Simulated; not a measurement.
# Cu2Mo2Se2, a composed functional: a self-consistent calculation at fixed positions

Program: an electronic-structure code (development build), plane waves with its own PAW datasets. The cell is a known structure type with other elements put in, at an estimated volume. It was generated, and needn't be a real material.

## Input

Lengths are in Å, energies in eV and positions fractional. Keys for the starting density, mixing and convergence are left out.

```yaml
crystal:
  lattice:
    - [2.048324, 3.339187, 0.0]
    - [2.048324, -3.339187, 0.0]
    - [0.0, 0.0, -8.040896]
  atoms:
    - { symbol: Cu, position: [0.4328, 0.5672, 0.7514] }
    - { symbol: Cu, position: [0.5672, 0.4328, 0.2514] }
    - { symbol: Mo, position: [0.995, 0.005, 0.5] }
    - { symbol: Mo, position: [0.005, 0.995, 0.0] }
    - { symbol: Se, position: [0.7859, 0.2141, 0.7516] }
    - { symbol: Se, position: [0.2141, 0.7859, 0.2516] }
kpoints:
  mp_grid: { grid: [3, 3, 2], shift: [0, 0, 0] }
magnetization:
  spin_polarized: false
scf:
  occupations: { method: fermi_dirac }
hamiltonian:
  pseudopotentials: { kind: paw }
  xc:
    exchange: pbe
    correlation: pbe
    exx: { coeff: 0.139, omega: 0.126 }
basis:
  ecutwfc: 420
```

## Result

The hybrid ran on the mesh above. Its free energy and density were then corrected to a 5×5×3 mesh, by adding the change that a PBE run showed between the two meshes.

- Free energy: -34096.4948 eV per cell, -5682.7491 eV per atom (its zero depends on the PAW datasets)
- Valence electrons: 98
- k-points at the start of the run: 8
- Spin: not polarised

Electrons near each atom are the smooth valence density's integral over a sphere (radii in Å: Cu 1.40, Mo 1.40, Se 1.40). The spheres may overlap, only waves up to 11 Å⁻¹ are summed, and the values aren't ionic charges.

| Atom | Electrons |
|---|---|
| Cu 1 | 18.93 |
| Cu 2 | 18.93 |
| Mo 3 | 12.40 |
| Mo 4 | 12.40 |
| Se 5 | 15.50 |
| Se 6 | 15.50 |

Long-wave Fourier components of the smooth valence density, as its integral over the cell times exp(-iG·r), in electrons:

| h k l | d, Å | Re | Im |
|---|---|---|---|
| 0 0 2 | 4.020 | -38.0 | 1.07 |
| 0 1 0 | 3.492 | -5.39 | 0.00 |
| 1 0 0 | 3.492 | -5.39 | 0.00 |
| 1 -1 0 | 3.339 | 16.5 | 0.00 |
| 0 1 1 | 3.203 | 9.76 | 0.40 |
| 0 1 -1 | 3.203 | -9.76 | 0.40 |
| 1 0 1 | 3.203 | -9.76 | -0.40 |
| 1 0 -1 | 3.203 | 9.76 | -0.40 |
| 1 -1 1 | 3.084 | -31.8 | -0.70 |
| 1 -1 -1 | 3.084 | 31.8 | -0.70 |
| 0 1 2 | 2.636 | 33.6 | -0.35 |
| 0 1 -2 | 2.636 | 33.6 | 0.35 |
| 1 0 2 | 2.636 | 33.6 | -0.35 |
| 1 0 -2 | 2.636 | 33.6 | 0.35 |

This state isn't known to be the ground state.
